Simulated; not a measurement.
# Er2B4, r2SCAN: a self-consistent calculation at fixed positions

Program: an electronic-structure code (development build), plane waves with its own PAW datasets. The cell is a slab in vacuum. It was generated, and needn't be a real material.

## Input

Lengths are in Å, energies in eV and positions fractional. Keys for the starting density, mixing and convergence are left out.

```yaml
crystal:
  lattice:
    - [5.237697, 0.0, 0.0]
    - [1.063045, 3.100233, 0.0]
    - [0.0, 0.0, 20.11591449]
  atoms:
    - { symbol: Er, position: [0.131548, 0.204745, 0.4362102] }
    - { symbol: Er, position: [0.559777, 0.41816, 0.55144279] }
    - { symbol: B, position: [0.736982, 0.940452, 0.45963314] }
    - { symbol: B, position: [0.112512, 0.20937, 0.57744899] }
    - { symbol: B, position: [0.621495, 0.419264, 0.42255101] }
    - { symbol: B, position: [0.989266, 0.775902, 0.5317105] }
kpoints:
  mp_grid: { grid: [4, 6, 1], shift: [0.5, 0.0, 0.0] }
magnetization:
  spin_polarized: false
scf:
  occupations: { method: fermi_dirac, width: 0.0368 }
  lower_state_search: standard
hamiltonian:
  pseudopotentials: { kind: paw }
  xc: r2scan
efield:
  axis: 3
  dipole_correction: true
  amplitude: 0.241
basis:
  ecutwfc: 500
```

## Result

- Free energy: -24816.7814 eV per cell, -4136.1302 eV per atom (its zero depends on the PAW datasets)
- Energy extrapolated to zero smearing: -24816.6949 eV per cell
- Valence electrons: 56
- k-points at the start of the run: 12
- Spin: not polarised

Electrons near each atom are the smooth valence density's integral over a sphere (radii in Å: Er 1.40, B 1.15). The spheres may overlap, only waves up to 11 Å⁻¹ are summed, and the values aren't ionic charges.

| Atom | Electrons |
|---|---|
| Er 1 | 20.08 |
| Er 2 | 20.08 |
| B 3 | 3.03 |
| B 4 | 2.48 |
| B 5 | 2.72 |
| B 6 | 2.82 |

Long-wave Fourier components of the smooth valence density, as its integral over the cell times exp(-iG·r), in electrons:

| h k l | d, Å | Re | Im |
|---|---|---|---|
| 0 0 1 | 20.116 | -51.6 | -1.76 |
| 0 0 2 | 10.058 | 39.6 | 2.76 |
| 0 0 3 | 6.705 | -23.1 | -2.54 |
| 0 0 4 | 5.029 | 5.82 | 1.08 |
| 1 0 0 | 4.955 | -2.50 | -4.23 |
| 1 0 1 | 4.811 | -2.58 | -4.36 |
| 1 0 -1 | 4.811 | 7.83 | 11.5 |
| 1 0 2 | 4.444 | 6.76 | 12.9 |
| 1 0 -2 | 4.444 | -12.6 | -16.6 |
| 0 0 5 | 4.023 | 9.05 | 1.27 |
| 1 0 3 | 3.985 | -9.53 | -20.1 |
| 1 0 -3 | 3.985 | 16.0 | 19.0 |
| 1 0 4 | 3.529 | 10.6 | 24.5 |
| 1 0 -4 | 3.529 | -17.2 | -18.5 |

This state isn't known to be the ground state.
